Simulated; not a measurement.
# Ru4Lu2, ωPBEh: a self-consistent calculation at fixed positions

Program: an electronic-structure code (development build), plane waves with its own PAW datasets. The cell is a known structure type with other elements put in, at an estimated volume. It was generated, and needn't be a real material.

## Input

Lengths are in Å, energies in eV and positions fractional. Keys for the starting density, mixing and convergence are left out.

```yaml
crystal:
  lattice:
    - [0.0, 3.746875, 3.746875]
    - [3.746875, 0.0, 3.746875]
    - [3.746875, 3.746875, 0.0]
  atoms:
    - { symbol: Ru, position: [0.625, 0.625, 0.625] }
    - { symbol: Ru, position: [0.125, 0.625, 0.625] }
    - { symbol: Ru, position: [0.625, 0.625, 0.125] }
    - { symbol: Ru, position: [0.625, 0.125, 0.625] }
    - { symbol: Lu, position: [0.0, 0.0, 0.0] }
    - { symbol: Lu, position: [0.25, 0.25, 0.25] }
kpoints:
  mp_grid: { grid: [3, 3, 3], shift: [0, 0, 0] }
magnetization:
  spin_polarized: false
scf:
  occupations: { method: fermi_dirac, width: 0.09 }
hamiltonian:
  pseudopotentials: { kind: paw }
  xc: wpbeh
basis:
  ecutwfc: 420
```

## Result

The hybrid ran on the mesh above. Its free energy and density were then corrected to a 4×4×4 mesh, by adding the change that a PBE run showed between the two meshes.

- Free energy: -52961.0966 eV per cell, -8826.8494 eV per atom (its zero depends on the PAW datasets)
- Valence electrons: 114
- k-points at the start of the run: 4
- Spin: not polarised

Electrons near each atom are the smooth valence density's integral over a sphere (radii in Å: Ru 1.40, Lu 1.40). The spheres may overlap, only waves up to 11 Å⁻¹ are summed, and the values aren't ionic charges.

| Atom | Electrons |
|---|---|
| Ru 1 | 15.31 |
| Ru 2 | 15.31 |
| Ru 3 | 15.31 |
| Ru 4 | 15.31 |
| Lu 5 | 22.92 |
| Lu 6 | 22.92 |

Long-wave Fourier components of the smooth valence density, as the integral over the cell of the density times exp(-iG·r), in electrons:

| h k l | d, Å | Re | Im |
|---|---|---|---|
| 0 0 1 | 4.327 | 2.82 | -2.82 |
| 0 1 0 | 4.327 | 2.82 | -2.82 |
| 1 0 0 | 4.327 | 2.82 | -2.82 |
| 1 1 1 | 4.327 | 2.82 | 2.82 |
| 0 1 -1 | 2.649 | 31.6 | 0.00 |
| 1 0 -1 | 2.649 | 31.6 | 0.00 |
| 1 1 2 | 2.649 | 31.6 | 0.00 |
| 1 2 1 | 2.649 | 31.6 | 0.00 |
| 1 -1 0 | 2.649 | 31.6 | 0.00 |
| 2 1 1 | 2.649 | 31.6 | 0.00 |
| 0 1 2 | 2.260 | 23.9 | 23.9 |
| 0 2 1 | 2.260 | 23.9 | 23.9 |
| 1 0 2 | 2.260 | 23.9 | 23.9 |
| 1 1 -1 | 2.260 | 23.9 | -23.9 |

This state isn't known to be the ground state.
